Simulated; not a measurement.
# PdNiO2, a composed functional: a self-consistent calculation at fixed positions

Program: an electronic-structure code (development build), plane waves with its own PAW datasets. The cell is a known structure type with other elements put in, at an estimated volume. It was generated, and needn't be a real material.

## Input

Lengths are in Å, energies in eV and positions fractional. Keys for the starting density, mixing and convergence are left out.

```yaml
crystal:
  lattice:
    - [1.402766, 2.42966, 0.0]
    - [-1.402766, 2.42966, 0.0]
    - [0.0, -1.619773, 5.877318]
  atoms:
    - { symbol: Pd, position: [0.0, 0.0, 0.0], spin: 1.0 }
    - { symbol: Ni, position: [0.5, 0.5, 0.5], spin: -2.0 }
    - { symbol: O, position: [0.11215, 0.11215, 0.33645] }
    - { symbol: O, position: [0.88785, 0.88785, 0.66355] }
kpoints:
  mp_grid: { grid: [7, 7, 3], shift: [0, 0, 0] }
magnetization:
  spin_polarized: true
scf:
  occupations: { method: fermi_dirac, width: 0.0234 }
hamiltonian:
  pseudopotentials: { kind: paw }
  xc: { exchange: pbe, correlation: pbe, exx: { coeff: 0.136 } }
basis:
  ecutwfc: 420
```

## Result

- Free energy: -13944.8245 eV per cell, -3486.2061 eV per atom (its zero depends on the PAW datasets)
- Energy extrapolated to zero smearing: -13944.8242 eV per cell
- Valence electrons: 48
- k-points at the start of the run: 44
- Spin: collinear
- Total spin moment of the cell: about -1.2 μB

Electrons near each atom are the smooth valence density's integral over a sphere (radii in Å: Pd 1.40, Ni 1.38, O 0.95). The spheres may overlap, only waves up to 11 Å⁻¹ are summed, and the values aren't ionic charges. The spin moments are the program's own, from other spheres that don't overlap.

| Atom | Electrons | Spin moment, μB |
|---|---|---|
| Pd 1 | 17.50 | -0.11 |
| Ni 2 | 19.08 | -1.01 |
| O 3 | 5.79 | -0.02 |
| O 4 | 5.79 | -0.02 |

Long-wave Fourier components of the smooth valence density, as its integral over the cell times exp(-iG·r), in electrons:

| h k l | d, Å | Re | Im |
|---|---|---|---|
| 0 0 1 | 5.877 | -6.33 | 0.00 |
| 0 0 2 | 2.939 | 20.7 | 0.00 |
| 0 1 0 | 2.407 | 3.08 | 0.00 |
| 1 0 0 | 2.407 | 3.08 | 0.00 |
| 1 1 -1 | 2.407 | 3.08 | 0.00 |
| 1 1 0 | 2.342 | 22.0 | 0.00 |
| 0 1 -1 | 2.342 | 22.0 | 0.00 |
| 1 0 -1 | 2.342 | 22.0 | 0.00 |
| 1 1 -2 | 2.128 | 12.9 | 0.00 |
| 0 1 1 | 2.128 | 12.9 | 0.00 |
| 1 0 1 | 2.128 | 12.9 | 0.00 |
| 1 1 1 | 2.001 | -8.62 | 0.00 |
| 0 1 -2 | 2.001 | -8.60 | 0.00 |
| 1 0 -2 | 2.001 | -8.60 | 0.00 |

This state isn't known to be the ground state.
